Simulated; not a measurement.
# NbNiF6, PBEsol with spin-orbit coupling: a self-consistent calculation at fixed positions

Program: an electronic-structure code (development build), plane waves with its own PAW datasets. The cell is a known structure type with other elements put in, at an estimated volume. It was generated, and needn't be a real material.

## Input

Lengths are in Å, energies in eV and positions fractional. Keys for the starting density, mixing and convergence are left out.

```yaml
crystal:
  lattice:
    - [0.0, 5.523248, 0.0]
    - [5.523248, 0.0, 0.0]
    - [2.761624, 2.761624, -4.213567]
  atoms:
    - { symbol: Nb, position: [0.0, 0.0, 0.0], spin: 1, spin_axis: [0.48068, 0.48068, -0.73341] }
    - { symbol: Ni, position: [0.5, 0.5, 0.0], spin: -2, spin_axis: [0.48068, 0.48068, -0.73341] }
    - { symbol: F, position: [0.244, 0.244, 0.0] }
    - { symbol: F, position: [0.244, 0.756, 0.0] }
    - { symbol: F, position: [0.756, 0.756, 0.0] }
    - { symbol: F, position: [0.756, 0.244, 0.0] }
    - { symbol: F, position: [0.216, 0.216, 0.568] }
    - { symbol: F, position: [0.784, 0.784, 0.432] }
kpoints:
  mp_grid: { grid: [4, 4, 4], shift: [0.0, 0.0, 0.0] }
magnetization:
  noncollinear: true
  spin_orbit: true
scf:
  occupations: { method: fermi_dirac }
hamiltonian:
  pseudopotentials: { kind: paw_fr }
  xc: pbesol
basis:
  ecutwfc: 420
```

## Result

- Free energy: -15107.3224 eV per cell, -1888.4153 eV per atom (its zero depends on the PAW datasets)
- Energy extrapolated to zero smearing: -15107.2634 eV per cell
- Valence electrons: 73
- k-points at the start of the run: 24
- Spin: spinor wavefunctions
- Total spin moment of the cell: about (-0.8, -0.8, 0.0) μB

Electrons near each atom are the smooth valence density's integral over a sphere (radii in Å: Nb 1.40, Ni 1.38, F 0.96). The spheres may overlap, only waves up to 11 Å⁻¹ are summed, and the values aren't ionic charges. The spin moments are the program's own, under a smooth weight round each atom that overlaps its neighbours', so an atom can show some of a neighbour's spin and they needn't add up to the total.

| Atom | Electrons | Spin moment (x, y, z), μB |
|---|---|---|
| Nb 1 | 12.79 | 0.06, 0.06, 0.00 |
| Ni 2 | 17.46 | -0.77, -0.77, 0.02 |
| F 3 | 6.76 | -0.04, -0.04, 0.00 |
| F 4 | 6.76 | -0.04, -0.04, 0.00 |
| F 5 | 6.76 | -0.04, -0.04, 0.00 |
| F 6 | 6.76 | -0.04, -0.04, 0.00 |
| F 7 | 6.77 | 0.00, 0.00, 0.00 |
| F 8 | 6.77 | 0.00, 0.00, 0.00 |

Long-wave Fourier components of the smooth valence density, as its integral over the cell times exp(-iG·r), in electrons:

| h k l | d, Å | Re | Im |
|---|---|---|---|
| 0 1 0 | 4.620 | -2.79 | 0.00 |
| 0 1 1 | 4.620 | -2.79 | 0.00 |
| 1 0 0 | 4.620 | -2.79 | 0.00 |
| 1 0 1 | 4.620 | -2.79 | 0.00 |
| 0 0 1 | 4.214 | 37.4 | 0.00 |
| 1 1 1 | 3.905 | 35.4 | 0.00 |
| 1 -1 0 | 3.905 | 35.4 | 0.00 |
| 1 1 0 | 2.864 | 9.90 | 0.00 |
| 1 1 2 | 2.864 | 9.90 | 0.00 |
| 1 -1 1 | 2.864 | 9.90 | 0.00 |
| 1 -1 -1 | 2.864 | 9.90 | 0.00 |
| 0 2 1 | 2.762 | 8.77 | 0.00 |
| 2 0 1 | 2.762 | 8.77 | 0.00 |
| 0 1 2 | 2.504 | -12.0 | 0.00 |

This state isn't known to be the ground state.
